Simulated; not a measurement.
# K4ZrHf, BLYP: a self-consistent calculation at fixed positions

Program: an electronic-structure code (development build), plane waves with its own PAW datasets. The cell is a crystal's, with a point defect. It was generated, and needn't be a real material.

## Input

Lengths are in Å, energies in eV and positions fractional. Keys for the starting density, mixing and convergence are left out.

```yaml
crystal:
  lattice:
    - [3.398459, 5.980545, -0.085524]
    - [3.269889, -5.90624, 0.081799]
    - [0.003927, 0.101976, -7.147771]
  atoms:
    - { symbol: K, position: [0.69777, 0.356364, 0.73207] }
    - { symbol: K, position: [0.346497, 0.69016, 0.238468] }
    - { symbol: Zr, position: [0.345914, 0.656746, 0.73221] }
    - { symbol: Hf, position: [0.678207, 0.335527, 0.266612] }
    - { symbol: K, position: [0.01101, 0.027114, 0.994235] }
    - { symbol: K, position: [0.994887, 0.988162, 0.495021] }
kpoints:
  mp_grid: { grid: [3, 3, 3], shift: [0.5, 0.5, 0.0] }
magnetization:
  spin_polarized: false
scf:
  occupations: { method: gaussian, width: 0.0247 }
  lower_state_search: "off"
hamiltonian:
  pseudopotentials: { kind: paw }
  xc: blyp
basis:
  ecutwfc: 420
```

## Result

- Free energy: -26107.5836 eV per cell, -4351.2639 eV per atom (its zero depends on the PAW datasets)
- Energy extrapolated to zero smearing: -26107.5827 eV per cell
- Valence electrons: 74
- k-points at the start of the run: 14
- Spin: not polarised

Electrons near each atom are the smooth valence density's integral over a sphere (radii in Å: K 1.40, Zr 1.40, Hf 1.40). The spheres may overlap, only waves up to 11 Å⁻¹ are summed, and the values aren't ionic charges.

| Atom | Electrons |
|---|---|
| K 1 | 7.87 |
| K 2 | 7.86 |
| Zr 3 | 9.79 |
| Hf 4 | 23.66 |
| K 5 | 7.83 |
| K 6 | 7.84 |

Long-wave Fourier components of the smooth valence density, as its integral over the cell times exp(-iG·r), in electrons:

| h k l | d, Å | Re | Im |
|---|---|---|---|
| 0 0 1 | 7.146 | -4.00 | -13.4 |
| 1 -1 0 | 5.941 | -9.73 | -9.80 |
| 1 0 0 | 5.870 | -7.40 | 13.3 |
| 0 1 0 | 5.761 | -9.77 | -11.3 |
| 1 -1 1 | 4.633 | -12.8 | 11.6 |
| 1 0 1 | 4.568 | 15.7 | 3.14 |
| 0 1 -1 | 4.514 | 15.5 | -4.02 |
| 1 -1 -1 | 4.506 | 16.0 | -5.66 |
| 1 0 -1 | 4.503 | -12.7 | -9.10 |
| 0 1 1 | 4.456 | -11.7 | 5.09 |
| 0 0 2 | 3.573 | -24.9 | 1.14 |
| 2 -1 0 | 3.438 | 47.3 | -5.25 |
| 1 -2 0 | 3.373 | 46.6 | 0.34 |
| 1 1 0 | 3.334 | 46.0 | -5.48 |

This state isn't known to be the ground state.
